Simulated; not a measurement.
# I2Sr4O, PBE: a self-consistent calculation at fixed positions

Program: an electronic-structure code (development build), plane waves with its own PAW datasets. The cell is a known structure type with other elements put in, then strained and with its atoms displaced. It was generated, and needn't be a real material.

## Input

Lengths are in Å, energies in eV and positions fractional. Keys for the starting density, mixing and convergence are left out.

```yaml
crystal:
  lattice:
    - [-0.013553, 5.124439, -0.0139]
    - [5.13528, -0.013553, -0.009856]
    - [2.577744, 2.579249, -8.79071]
  atoms:
    - { symbol: I, position: [0.349747, 0.362264, 0.288989] }
    - { symbol: I, position: [0.63374, 0.637598, 0.712546] }
    - { symbol: Sr, position: [0.141083, 0.147333, 0.696795] }
    - { symbol: Sr, position: [0.847634, 0.846675, 0.313107] }
    - { symbol: Sr, position: [0.491048, 0.001244, 0.996333] }
    - { symbol: Sr, position: [0.000403, 0.496916, 0.003831] }
    - { symbol: O, position: [0.001865, 0.989665, 0.014715] }
kpoints:
  mp_grid: { grid: [4, 4, 2], shift: [0.0, 0.0, 0.5] }
magnetization:
  spin_polarized: false
scf:
  occupations: { method: fermi_dirac }
  lower_state_search: "off"
hamiltonian:
  pseudopotentials: { kind: paw }
  xc: pbe
basis:
  ecutwfc: 420
```

## Result

- Free energy: -29775.0891 eV per cell, -4253.5842 eV per atom (its zero depends on the PAW datasets)
- Energy extrapolated to zero smearing: -29774.9364 eV per cell
- Valence electrons: 80
- k-points at the start of the run: 16
- Spin: not polarised

Electrons near each atom are the smooth valence density's integral over a sphere (radii in Å: I 1.40, Sr 1.40, O 0.95). The spheres may overlap, only waves up to 11 Å⁻¹ are summed, and the values aren't ionic charges.

| Atom | Electrons |
|---|---|
| I 1 | 15.08 |
| I 2 | 15.08 |
| Sr 3 | 8.03 |
| Sr 4 | 8.03 |
| Sr 5 | 8.14 |
| Sr 6 | 8.13 |
| O 7 | 5.60 |

Long-wave Fourier components of the smooth valence density, as its integral over the cell times exp(-iG·r), in electrons:

| h k l | d, Å | Re | Im |
|---|---|---|---|
| 0 0 1 | 8.779 | 9.72 | -0.31 |
| 0 1 1 | 4.934 | -2.83 | -0.03 |
| 1 0 1 | 4.926 | -3.69 | -2.08 |
| 0 1 0 | 4.924 | -4.05 | 0.31 |
| 1 0 0 | 4.912 | -3.18 | -1.08 |
| 0 0 2 | 4.389 | -14.3 | -0.19 |
| 0 1 2 | 3.867 | 16.1 | 0.07 |
| 1 0 2 | 3.866 | 15.7 | -0.68 |
| 0 1 -1 | 3.853 | 15.4 | -0.08 |
| 1 0 -1 | 3.845 | 15.8 | 0.85 |
| 1 -1 0 | 3.637 | 28.2 | 0.75 |
| 1 1 1 | 3.618 | 28.1 | 0.80 |
| 1 -1 1 | 3.361 | -14.1 | -1.22 |
| 1 -1 -1 | 3.359 | -14.8 | -0.63 |

This state isn't known to be the ground state.
